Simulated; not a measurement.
# F6HgPd, PBE with spin-orbit coupling: a self-consistent calculation at fixed positions

Program: an electronic-structure code (development build), plane waves with its own PAW datasets. The cell is a known structure type with other elements put in, then strained and with its atoms displaced. It was generated, and needn't be a real material.

## Input

Lengths are in Å, energies in eV and positions fractional. Keys for the starting density, mixing and convergence are left out.

```yaml
crystal:
  lattice:
    - [4.970601, 0.075935, -0.009912]
    - [-2.419538, 4.293893, 0.020692]
    - [-2.472739, 1.423143, 4.800139]
  atoms:
    - { symbol: F, position: [0.250936, 0.083019, 0.751673] }
    - { symbol: F, position: [0.912613, 0.409944, 0.755391] }
    - { symbol: F, position: [0.583659, 0.752974, 0.74952] }
    - { symbol: F, position: [0.763371, 0.914222, 0.256607] }
    - { symbol: F, position: [0.084625, 0.586769, 0.252355] }
    - { symbol: F, position: [0.398145, 0.246856, 0.243006] }
    - { symbol: Hg, position: [0.504009, 0.498472, 0.506414] }
    - { symbol: Pd, position: [0.996418, 0.001345, 0.00357], spin: 1, spin_axis: [-0.44283, 0.25486, 0.85962] }
kpoints:
  mp_grid: { grid: [4, 4, 4], shift: [0.5, 0.5, 0.5] }
magnetization:
  noncollinear: true
  spin_orbit: true
scf:
  occupations: { method: fermi_dirac }
hamiltonian:
  pseudopotentials: { kind: paw_fr }
  xc: pbe
basis:
  ecutwfc: 420
```

## Result

- Free energy: -25671.5026 eV per cell, -3208.9378 eV per atom (its zero depends on the PAW datasets)
- Energy extrapolated to zero smearing: -25671.4902 eV per cell
- Valence electrons: 80
- k-points at the start of the run: 64
- Spin: spinor wavefunctions, with every site's spin moment under 0.01 μB

Electrons near each atom are the smooth valence density's integral over a sphere (radii in Å: F 0.96, Hg 1.40, Pd 1.40). The spheres may overlap, only waves up to 11 Å⁻¹ are summed, and the values aren't ionic charges.

| Atom | Electrons |
|---|---|
| F 1 | 6.67 |
| F 2 | 6.71 |
| F 3 | 6.68 |
| F 4 | 6.69 |
| F 5 | 6.68 |
| F 6 | 6.68 |
| Hg 7 | 18.93 |
| Pd 8 | 17.37 |

Long-wave Fourier components of the smooth valence density, as its integral over the cell times exp(-iG·r), in electrons:

| h k l | d, Å | Re | Im |
|---|---|---|---|
| 0 0 1 | 4.790 | -1.29 | 0.33 |
| 1 0 0 | 4.179 | -0.62 | 0.16 |
| 0 1 0 | 4.138 | -0.97 | -0.27 |
| 1 -1 -1 | 4.087 | -1.26 | 1.27 |
| 1 0 -1 | 3.732 | 28.0 | 1.46 |
| 0 1 1 | 3.721 | 27.4 | -1.30 |
| 1 -1 0 | 3.649 | 27.8 | -0.06 |
| 1 0 1 | 2.775 | 21.5 | -1.89 |
| 0 1 -1 | 2.755 | 21.5 | 0.10 |
| 1 -1 -2 | 2.754 | 21.9 | 1.77 |
| 1 1 0 | 2.530 | 5.90 | -0.27 |
| 2 -1 -1 | 2.484 | 5.68 | 0.40 |
| 1 -2 -1 | 2.464 | 5.57 | 0.49 |
| 0 1 2 | 2.403 | -1.48 | 0.23 |

This state isn't known to be the ground state.
